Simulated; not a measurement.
# Ag6Sn2, a composed functional: a self-consistent calculation at fixed positions

Program: an electronic-structure code (development build), plane waves with its own PAW datasets. The cell matches entry 9011118 of the Crystallography Open Database, at 1.002 times its volume per atom.

## Input

Lengths are in Å, energies in eV and positions fractional. Keys for the starting density, mixing and convergence are left out.

```yaml
crystal:
  lattice:
    - [5.972483, 0.0, 0.0]
    - [0.0, 4.783791, 0.0]
    - [0.0, 0.0, 5.188194]
  atoms:
    - { symbol: Ag, position: [0.0, 0.25, 0.6631] }
    - { symbol: Ag, position: [0.5, 0.25, 0.6631] }
    - { symbol: Ag, position: [0.5, 0.75, 0.3369] }
    - { symbol: Ag, position: [0.0, 0.75, 0.3369] }
    - { symbol: Ag, position: [0.25, 0.75, 0.8277] }
    - { symbol: Ag, position: [0.75, 0.25, 0.1723] }
    - { symbol: Sn, position: [0.25, 0.25, 0.1687] }
    - { symbol: Sn, position: [0.75, 0.75, 0.8313] }
kpoints:
  mp_grid: { grid: [3, 4, 4], shift: [0.5, 0.0, 0.0] }
magnetization:
  spin_polarized: false
scf:
  occupations: { method: fermi_dirac }
  lower_state_search: "off"
hamiltonian:
  pseudopotentials: { kind: paw }
  xc: { exchange: { slater: 0.45, rpw86: 0.55 }, correlation: lyp }
basis:
  ecutwfc: 420
```

## Result

- Free energy: -57088.8864 eV per cell, -7136.1108 eV per atom (its zero depends on the PAW datasets)
- Energy extrapolated to zero smearing: -57088.8568 eV per cell
- Valence electrons: 142
- k-points at the start of the run: 18
- Spin: not polarised

Electrons near each atom are the smooth valence density's integral over a sphere (radii in Å: Ag 1.40, Sn 1.40). The spheres may overlap, only waves up to 11 Å⁻¹ are summed, and the values aren't ionic charges.

| Atom | Electrons |
|---|---|
| Ag 1 | 18.11 |
| Ag 2 | 18.11 |
| Ag 3 | 18.11 |
| Ag 4 | 18.11 |
| Ag 5 | 18.11 |
| Ag 6 | 18.11 |
| Sn 7 | 12.29 |
| Sn 8 | 12.29 |

Long-wave Fourier components of the smooth valence density, as its integral over the cell times exp(-iG·r), in electrons:

| h k l | d, Å | Re | Im |
|---|---|---|---|
| 0 0 1 | 5.188 | -7.58 | 0.00 |
| 1 0 1 | 3.917 | 8.86 | 0.00 |
| 1 0 -1 | 3.917 | -8.86 | 0.00 |
| 1 1 0 | 3.734 | 9.66 | 0.00 |
| 1 -1 0 | 3.734 | -9.66 | 0.00 |
| 0 1 1 | 3.517 | 7.00 | 0.00 |
| 0 1 -1 | 3.517 | -7.00 | 0.00 |
| 1 1 1 | 3.030 | 3.88 | 0.00 |
| 1 1 -1 | 3.030 | 3.88 | 0.00 |
| 1 -1 1 | 3.030 | -3.88 | 0.00 |
| 1 -1 -1 | 3.030 | -3.88 | 0.00 |
| 2 0 0 | 2.986 | 8.93 | 0.00 |
| 0 0 2 | 2.594 | -40.5 | 0.00 |
| 2 0 1 | 2.588 | -40.6 | 0.00 |

This state isn't known to be the ground state.
